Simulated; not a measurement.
# Zn8Br4N4, PBE: a self-consistent calculation at fixed positions

Program: an electronic-structure code (development build), plane waves with its own PAW datasets. The cell is a known structure type with other elements put in, at an estimated volume. It was generated, and needn't be a real material.

## Input

Lengths are in Å, energies in eV and positions fractional. Keys for the starting density, mixing and convergence are left out.

```yaml
crystal:
  lattice:
    - [6.237993, 0.0, 0.0]
    - [0.0, 7.515679, 0.0]
    - [0.0, 0.0, 6.037751]
  atoms:
    - { symbol: Zn, position: [0.37743, 0.32463, 0.67579] }
    - { symbol: Zn, position: [0.62257, 0.67537, 0.17579] }
    - { symbol: Zn, position: [0.12257, 0.82463, 0.17579] }
    - { symbol: Zn, position: [0.87743, 0.17537, 0.67579] }
    - { symbol: Zn, position: [0.02889, 0.44746, 0.32418] }
    - { symbol: Zn, position: [0.97111, 0.55254, 0.82418] }
    - { symbol: Zn, position: [0.47111, 0.94746, 0.82418] }
    - { symbol: Zn, position: [0.52889, 0.05254, 0.32418] }
    - { symbol: Br, position: [0.5814, 0.6222, 0.6244] }
    - { symbol: Br, position: [0.4186, 0.3778, 0.1244] }
    - { symbol: Br, position: [0.9186, 0.1222, 0.1244] }
    - { symbol: Br, position: [0.0814, 0.8778, 0.6244] }
    - { symbol: "N", position: [0.0762, 0.3734, 0.6245] }
    - { symbol: "N", position: [0.9238, 0.6266, 0.1245] }
    - { symbol: "N", position: [0.4238, 0.8734, 0.1245] }
    - { symbol: "N", position: [0.5762, 0.1266, 0.6245] }
kpoints:
  mp_grid: { grid: [3, 3, 3], shift: [0.0, 0.0, 0.0] }
magnetization:
  spin_polarized: false
scf:
  occupations: { method: methfessel_paxton, width: 0.056 }
  lower_state_search: "off"
hamiltonian:
  pseudopotentials: { kind: paw }
  xc: pbe
basis:
  ecutwfc: 420
```

## Result

- Free energy: -39226.6510 eV per cell, -2451.6657 eV per atom (its zero depends on the PAW datasets)
- Energy extrapolated to zero smearing: -39226.6510 eV per cell
- Valence electrons: 144
- k-points at the start of the run: 8
- Spin: not polarised

Electrons near each atom are the smooth valence density's integral over a sphere (radii in Å: Zn 1.40, Br 1.40, N 1.02). The spheres may overlap, only waves up to 11 Å⁻¹ are summed, and the values aren't ionic charges.

| Atom | Electrons |
|---|---|
| Zn 1 | 11.56 |
| Zn 2 | 11.56 |
| Zn 3 | 11.56 |
| Zn 4 | 11.56 |
| Zn 5 | 11.61 |
| Zn 6 | 11.61 |
| Zn 7 | 11.61 |
| Zn 8 | 11.61 |
| Br 9 | 6.12 |
| Br 10 | 6.12 |
| Br 11 | 6.12 |
| Br 12 | 6.12 |
| N 13 | 4.91 |
| N 14 | 4.91 |
| N 15 | 4.91 |
| N 16 | 4.91 |

Long-wave Fourier components of the smooth valence density, as its integral over the cell times exp(-iG·r), in electrons:

| h k l | d, Å | Re | Im |
|---|---|---|---|
| 1 1 0 | 4.800 | -23.2 | 0.00 |
| 1 -1 0 | 4.800 | -23.2 | 0.00 |
| 0 1 1 | 4.707 | 19.8 | 21.3 |
| 0 1 -1 | 4.707 | -19.8 | 21.3 |
| 0 2 0 | 3.758 | 7.62 | 0.00 |
| 1 1 1 | 3.757 | -4.53 | -7.83 |
| 1 1 -1 | 3.757 | 4.53 | -7.83 |
| 1 -1 1 | 3.757 | -4.53 | -7.83 |
| 1 -1 -1 | 3.757 | 4.53 | -7.83 |
| 1 2 0 | 3.219 | 36.6 | 0.00 |
| 1 -2 0 | 3.219 | -36.6 | 0.00 |
| 2 0 0 | 3.119 | 47.8 | 0.00 |
| 0 0 2 | 3.019 | -39.9 | -25.8 |
| 2 1 0 | 2.881 | 23.8 | 0.00 |

This state isn't known to be the ground state.
